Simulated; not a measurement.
# HoGe2Rh2, r2SCAN: a self-consistent calculation at fixed positions

Program: an electronic-structure code (development build), plane waves with its own PAW datasets. The cell is a known structure type with other elements put in, then strained and with its atoms displaced. It was generated, and needn't be a real material.

## Input

Lengths are in Å, energies in eV and positions fractional. Keys for the starting density, mixing and convergence are left out.

```yaml
crystal:
  lattice:
    - [-0.0218, 4.086471, 0.012528]
    - [4.09564, -0.0218, 0.012889]
    - [2.021778, 2.017616, -4.777758]
  atoms:
    - { symbol: Ho, position: [0.028513, 0.019357, 0.986163] }
    - { symbol: Ge, position: [0.38182, 0.328659, 0.235425] }
    - { symbol: Ge, position: [0.607546, 0.607607, 0.759587] }
    - { symbol: Rh, position: [0.782405, 0.224488, 0.450427] }
    - { symbol: Rh, position: [0.225646, 0.722623, 0.477386] }
kpoints:
  mp_grid: { grid: [5, 5, 4], shift: [0.5, 0.0, 0.5] }
magnetization:
  spin_polarized: false
scf:
  occupations: { method: fermi_dirac }
  lower_state_search: standard
hamiltonian:
  pseudopotentials: { kind: paw }
  xc: r2scan
basis:
  ecutwfc: 500
```

## Result

- Free energy: -32767.8482 eV per cell, -6553.5696 eV per atom (its zero depends on the PAW datasets)
- Energy extrapolated to zero smearing: -32767.6551 eV per cell
- Valence electrons: 83
- k-points at the start of the run: 50
- Spin: not polarised

Electrons near each atom are the smooth valence density's integral over a sphere (radii in Å: Ho 1.40, Ge 1.40, Rh 1.40). The spheres may overlap, only waves up to 11 Å⁻¹ are summed, and the values aren't ionic charges.

| Atom | Electrons |
|---|---|
| Ho 1 | 19.00 |
| Ge 2 | 13.94 |
| Ge 3 | 13.51 |
| Rh 4 | 16.68 |
| Rh 5 | 16.62 |

Long-wave Fourier components of the smooth valence density, as its integral over the cell times exp(-iG·r), in electrons:

| h k l | d, Å | Re | Im |
|---|---|---|---|
| 0 0 1 | 4.790 | -8.38 | -4.80 |
| 0 1 0 | 3.775 | 1.62 | -4.70 |
| 1 0 0 | 3.767 | 3.28 | -3.45 |
| 0 1 1 | 3.757 | -3.65 | -5.14 |
| 1 0 1 | 3.750 | -2.21 | -2.69 |
| 1 -1 0 | 2.908 | 11.5 | 0.05 |
| 1 1 1 | 2.877 | 11.8 | -5.60 |
| 0 1 -1 | 2.526 | 25.5 | -0.28 |
| 1 0 -1 | 2.524 | 17.1 | -1.76 |
| 0 1 2 | 2.511 | 22.9 | 4.38 |
| 1 0 2 | 2.509 | 23.2 | 0.72 |
| 1 -1 1 | 2.486 | 27.9 | 1.20 |
| 1 -1 -1 | 2.486 | 31.4 | -9.45 |
| 1 1 0 | 2.476 | 28.2 | -1.06 |

This state isn't known to be the ground state.
